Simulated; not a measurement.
# W2S4Cu6, PBE: a self-consistent calculation at fixed positions

Program: an electronic-structure code (development build), plane waves with its own PAW datasets. The cell is a known structure type with other elements put in, at an estimated volume. It was generated, and needn't be a real material.

## Input

Lengths are in Å, energies in eV and positions fractional. Keys for the starting density, mixing and convergence are left out.

```yaml
crystal:
  lattice:
    - [0.0, 3.69063988, 0.0]
    - [6.90128364, -1.84531994, 0.0]
    - [2.99412916, 0.0, -7.05371323]
  atoms:
    - { symbol: W, position: [0.1356, 0.2712, 0.9572], spin: 1.0 }
    - { symbol: W, position: [0.8644, 0.7288, 0.0428], spin: 1.0 }
    - { symbol: S, position: [0.1924, 0.3848, 0.3167] }
    - { symbol: S, position: [0.8076, 0.6152, 0.6833] }
    - { symbol: Cu, position: [0.5954, 0.1908, 0.3527], spin: 1.0 }
    - { symbol: Cu, position: [0.4046, 0.8092, 0.6473], spin: 1.0 }
    - { symbol: Cu, position: [0.6886, 0.3772, 0.5752], spin: -1.0 }
    - { symbol: Cu, position: [0.3114, 0.6228, 0.4248], spin: -1.0 }
    - { symbol: Cu, position: [0.0564, 0.1128, 0.6028], spin: -1.0 }
    - { symbol: Cu, position: [0.9436, 0.8872, 0.3972], spin: -1.0 }
    - { symbol: S, position: [0.5215, 0.043, 0.7658] }
    - { symbol: S, position: [0.4785, 0.957, 0.2342] }
kpoints:
  mp_grid: { grid: [5, 3, 3], shift: [0.5, 0.0, 0.0] }
magnetization:
  spin_polarized: true
scf:
  occupations: { method: fermi_dirac, width: 0.0394 }
hamiltonian:
  pseudopotentials: { kind: paw }
  xc: pbe
basis:
  ecutwfc: 420
```

## Result

- Free energy: -64118.1480 eV per cell, -5343.1790 eV per atom (its zero depends on the PAW datasets)
- Energy extrapolated to zero smearing: -64118.1312 eV per cell
- Valence electrons: 166
- k-points at the start of the run: 23 (the crystal's symmetry wasn't imposed)
- Spin: collinear
- Total spin moment of the cell: about 0.0 μB

Electrons near each atom are the smooth valence density's integral over a sphere (radii in Å: W 1.40, S 1.32, Cu 1.40). The spheres may overlap, only waves up to 11 Å⁻¹ are summed, and the values aren't ionic charges. The spin moments are the program's own, from other spheres that don't overlap.

| Atom | Electrons | Spin moment, μB |
|---|---|---|
| W 1 | 11.86 | -2.62 |
| W 2 | 11.86 | 2.62 |
| S 3 | 5.68 | -0.01 |
| S 4 | 5.68 | 0.01 |
| Cu 5 | 19.23 | -0.01 |
| Cu 6 | 19.23 | 0.01 |
| Cu 7 | 19.18 | -0.02 |
| Cu 8 | 19.18 | 0.02 |
| Cu 9 | 19.27 | 0.00 |
| Cu 10 | 19.27 | 0.00 |
| S 11 | 5.74 | -0.03 |
| S 12 | 5.74 | 0.03 |

Long-wave Fourier components of the smooth valence density, as its integral over the cell times exp(-iG·r), in electrons:

| h k l | d, Å | Re | Im |
|---|---|---|---|
| 0 0 1 | 7.054 | -61.8 | 0.00 |
| 0 1 0 | 6.353 | 13.4 | 0.00 |
| 0 1 1 | 6.037 | -4.05 | 0.00 |
| 0 1 -1 | 4.006 | -6.77 | 0.00 |
| 0 1 2 | 3.772 | -11.5 | 0.00 |
| 1 0 0 | 3.544 | -1.09 | 0.00 |
| 1 -1 0 | 3.544 | -1.10 | 0.00 |
| 0 0 2 | 3.527 | 22.1 | 0.00 |
| 0 2 1 | 3.443 | -10.7 | 0.00 |
| 1 0 1 | 3.315 | 15.8 | 0.00 |
| 1 -1 -1 | 3.315 | 15.8 | 0.00 |
| 0 2 0 | 3.176 | -25.9 | 0.00 |
| 1 0 -1 | 3.037 | 5.85 | 0.00 |
| 1 -1 1 | 3.037 | 5.84 | 0.00 |

This state isn't known to be the ground state.
